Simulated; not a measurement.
# Ge2Se6Li4, revPBE: a self-consistent calculation at fixed positions

Program: an electronic-structure code (development build), plane waves with its own PAW datasets. The cell is a known structure type with other elements put in, at an estimated volume, with no exact symmetry. It was generated, and needn't be a real material.

## Input

Lengths are in Å, energies in eV and positions fractional. Keys for the starting density, mixing and convergence are left out.

```yaml
crystal:
  lattice:
    - [0.13239146, 6.77462657, -0.01983704]
    - [5.9187734, -3.27240603, 0.03746052]
    - [3.79126563, 0.09167234, -6.37785617]
  atoms:
    - { symbol: Ge, position: [0.161575, 0.447666, 0.858537] }
    - { symbol: Ge, position: [0.331835, 0.471937, 0.343808] }
    - { symbol: Se, position: [0.180187, 0.210199, 0.72904] }
    - { symbol: Se, position: [0.041631, 0.228547, 0.216215] }
    - { symbol: Se, position: [0.510835, 0.851506, 0.720998] }
    - { symbol: Se, position: [0.334321, 0.848506, 0.232687] }
    - { symbol: Se, position: [0.793813, 0.503454, 0.761517] }
    - { symbol: Se, position: [0.68432, 0.534764, 0.245248] }
    - { symbol: Li, position: [0.475407, 0.140957, 0.842746] }
    - { symbol: Li, position: [0.642003, 0.149354, 0.319203] }
    - { symbol: Li, position: [0.813824, 0.731275, 0.917661] }
    - { symbol: Li, position: [0.970457, 0.726455, 0.403938] }
kpoints:
  mp_grid: { grid: [3, 4, 3], shift: [0.0, 0.5, 0.0] }
magnetization:
  spin_polarized: false
scf:
  occupations: { method: fermi_dirac }
  lower_state_search: "off"
hamiltonian:
  pseudopotentials: { kind: paw }
  xc: revpbe
basis:
  ecutwfc: 420
```

## Result

- Free energy: -42266.5595 eV per cell, -3522.2133 eV per atom (its zero depends on the PAW datasets)
- Energy extrapolated to zero smearing: -42266.5560 eV per cell
- Valence electrons: 136
- k-points at the start of the run: 18
- Spin: not polarised

Electrons near each atom are the smooth valence density's integral over a sphere (radii in Å: Ge 1.40, Se 1.40, Li 1.40). The spheres may overlap, only waves up to 11 Å⁻¹ are summed, and the values aren't ionic charges.

| Atom | Electrons |
|---|---|
| Ge 1 | 13.12 |
| Ge 2 | 13.14 |
| Se 3 | 15.20 |
| Se 4 | 15.15 |
| Se 5 | 15.04 |
| Se 6 | 15.16 |
| Se 7 | 15.10 |
| Se 8 | 15.26 |
| Li 9 | 3.24 |
| Li 10 | 2.99 |
| Li 11 | 3.29 |
| Li 12 | 3.06 |

Long-wave Fourier components of the smooth valence density, as its integral over the cell times exp(-iG·r), in electrons:

| h k l | d, Å | Re | Im |
|---|---|---|---|
| 0 0 1 | 6.395 | 2.98 | -0.94 |
| 1 0 0 | 5.740 | -3.83 | -17.7 |
| 0 1 1 | 5.650 | 1.73 | -0.82 |
| 1 -1 0 | 5.583 | 5.73 | 16.4 |
| 0 1 0 | 5.157 | -26.6 | -6.08 |
| 1 0 1 | 5.054 | 5.04 | 4.44 |
| 1 -1 -1 | 4.912 | -3.47 | 4.16 |
| 1 0 -1 | 3.768 | 12.1 | -2.74 |
| 1 -1 1 | 3.737 | -5.18 | -2.19 |
| 0 1 2 | 3.677 | 12.3 | -18.9 |
| 1 1 1 | 3.494 | -8.25 | -42.1 |
| 2 -1 0 | 3.385 | 55.8 | 1.77 |
| 1 -2 -1 | 3.377 | 9.18 | -46.4 |
| 0 1 -1 | 3.283 | -5.47 | -4.74 |

This state isn't known to be the ground state.
